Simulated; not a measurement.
# La3Mo3Ga, r2SCAN: a self-consistent calculation at fixed positions

Program: an electronic-structure code (development build), plane waves with its own PAW datasets. The cell is a known structure type with other elements put in, at an estimated volume. It was generated, and needn't be a real material.

## Input

Lengths are in Å, energies in eV and positions fractional. Keys for the starting density, mixing and convergence are left out.

```yaml
crystal:
  lattice:
    - [5.64983504, 0.0, 0.0]
    - [0.0, 5.64983504, 0.0]
    - [0.0, 0.0, 5.64983504]
  atoms:
    - { symbol: La, position: [0.5, 0.5, 0.0] }
    - { symbol: La, position: [0.0, 0.5, 0.5] }
    - { symbol: La, position: [0.5, 0.0, 0.5] }
    - { symbol: Mo, position: [0.5, 0.0, 0.0] }
    - { symbol: Mo, position: [0.0, 0.5, 0.0] }
    - { symbol: Mo, position: [0.0, 0.0, 0.5] }
    - { symbol: Ga, position: [0.5, 0.5, 0.5] }
kpoints:
  mp_grid: { grid: [3, 3, 3], shift: [0.0, 0.0, 0.0] }
magnetization:
  spin_polarized: false
scf:
  occupations: { method: gaussian, width: 0.0143 }
  lower_state_search: "off"
hamiltonian:
  pseudopotentials: { kind: paw }
  xc: r2scan
basis:
  ecutwfc: 500
```

## Result

- Free energy: -37475.3352 eV per cell, -5353.6193 eV per atom (its zero depends on the PAW datasets)
- Energy extrapolated to zero smearing: -37475.3343 eV per cell
- Valence electrons: 88
- k-points at the start of the run: 4
- Spin: not polarised

Electrons near each atom are the smooth valence density's integral over a sphere (radii in Å: La 1.40, Mo 1.40, Ga 1.40). The spheres may overlap, only waves up to 11 Å⁻¹ are summed, and the values aren't ionic charges.

| Atom | Electrons |
|---|---|
| La 1 | 8.60 |
| La 2 | 8.60 |
| La 3 | 8.60 |
| Mo 4 | 12.53 |
| Mo 5 | 12.53 |
| Mo 6 | 12.53 |
| Ga 7 | 12.30 |

Long-wave Fourier components of the smooth valence density, as its integral over the cell times exp(-iG·r), in electrons:

| h k l | d, Å | Re | Im |
|---|---|---|---|
| 0 0 1 | 5.650 | -7.90 | 0.00 |
| 0 1 0 | 5.650 | -7.90 | 0.00 |
| 1 0 0 | 5.650 | -7.90 | 0.00 |
| 0 1 1 | 3.995 | -5.40 | 0.00 |
| 0 1 -1 | 3.995 | -5.40 | 0.00 |
| 1 0 1 | 3.995 | -5.40 | 0.00 |
| 1 0 -1 | 3.995 | -5.40 | 0.00 |
| 1 1 0 | 3.995 | -5.40 | 0.00 |
| 1 -1 0 | 3.995 | -5.40 | 0.00 |
| 1 1 1 | 3.262 | -20.7 | 0.00 |
| 1 1 -1 | 3.262 | -20.7 | 0.00 |
| 1 -1 1 | 3.262 | -20.7 | 0.00 |
| 1 -1 -1 | 3.262 | -20.7 | 0.00 |
| 0 0 2 | 2.825 | 41.2 | 0.00 |

This state isn't known to be the ground state.
